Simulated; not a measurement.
# Al2Ge4Lu4, PBE: a self-consistent calculation at fixed positions

Program: an electronic-structure code (development build), plane waves with its own PAW datasets. The cell is a known structure type with other elements put in, at an estimated volume. It was generated, and needn't be a real material.

## Input

Lengths are in Å, energies in eV and positions fractional. Keys for the starting density, mixing and convergence are left out.

```yaml
crystal:
  lattice:
    - [7.017105, 0.0, 0.0]
    - [0.0, 7.017105, 0.0]
    - [0.0, 0.0, 4.383487]
  atoms:
    - { symbol: Al, position: [0.0, 0.0, 0.0] }
    - { symbol: Al, position: [0.5, 0.5, 0.0] }
    - { symbol: Ge, position: [0.376, 0.876, 0.0] }
    - { symbol: Ge, position: [0.124, 0.376, 0.0] }
    - { symbol: Ge, position: [0.624, 0.124, 0.0] }
    - { symbol: Ge, position: [0.876, 0.624, 0.0] }
    - { symbol: Lu, position: [0.17689, 0.67689, 0.5] }
    - { symbol: Lu, position: [0.32311, 0.17689, 0.5] }
    - { symbol: Lu, position: [0.82311, 0.32311, 0.5] }
    - { symbol: Lu, position: [0.67689, 0.82311, 0.5] }
kpoints:
  mp_grid: { grid: [3, 3, 4], shift: [0.0, 0.0, 0.0] }
magnetization:
  spin_polarized: false
scf:
  occupations: { method: fermi_dirac }
  lower_state_search: "off"
hamiltonian:
  pseudopotentials: { kind: paw }
  xc: pbe
basis:
  ecutwfc: 420
```

## Result

- Free energy: -77190.8158 eV per cell, -7719.0816 eV per atom (its zero depends on the PAW datasets)
- Energy extrapolated to zero smearing: -77190.7442 eV per cell
- Valence electrons: 162
- k-points at the start of the run: 9
- Spin: not polarised

Electrons near each atom are the smooth valence density's integral over a sphere (radii in Å: Al 1.40, Ge 1.40, Lu 1.40). The spheres may overlap, only waves up to 11 Å⁻¹ are summed, and the values aren't ionic charges.

| Atom | Electrons |
|---|---|
| Al 1 | 1.89 |
| Al 2 | 1.89 |
| Ge 3 | 13.11 |
| Ge 4 | 13.11 |
| Ge 5 | 13.11 |
| Ge 6 | 13.11 |
| Lu 7 | 22.84 |
| Lu 8 | 22.84 |
| Lu 9 | 22.84 |
| Lu 10 | 22.84 |

Long-wave Fourier components of the smooth valence density, as the integral over the cell of the density times exp(-iG·r), in electrons:

| h k l | d, Å | Re | Im |
|---|---|---|---|
| 1 1 0 | 4.962 | -37.7 | 0.00 |
| 1 -1 0 | 4.962 | -37.7 | 0.00 |
| 0 0 1 | 4.383 | -32.9 | 0.00 |
| 0 2 0 | 3.509 | -43.0 | 0.00 |
| 2 0 0 | 3.509 | -43.0 | 0.00 |
| 1 1 1 | 3.285 | -5.08 | 0.00 |
| 1 1 -1 | 3.285 | -5.08 | 0.00 |
| 1 -1 1 | 3.285 | -5.08 | 0.00 |
| 1 -1 -1 | 3.285 | -5.08 | 0.00 |
| 1 2 0 | 3.138 | -22.1 | 0.00 |
| 1 -2 0 | 3.138 | 22.1 | 0.00 |
| 2 1 0 | 3.138 | 22.1 | 0.00 |
| 2 -1 0 | 3.138 | -22.1 | 0.00 |
| 0 2 1 | 2.739 | 40.2 | 0.00 |

This state isn't known to be the ground state.
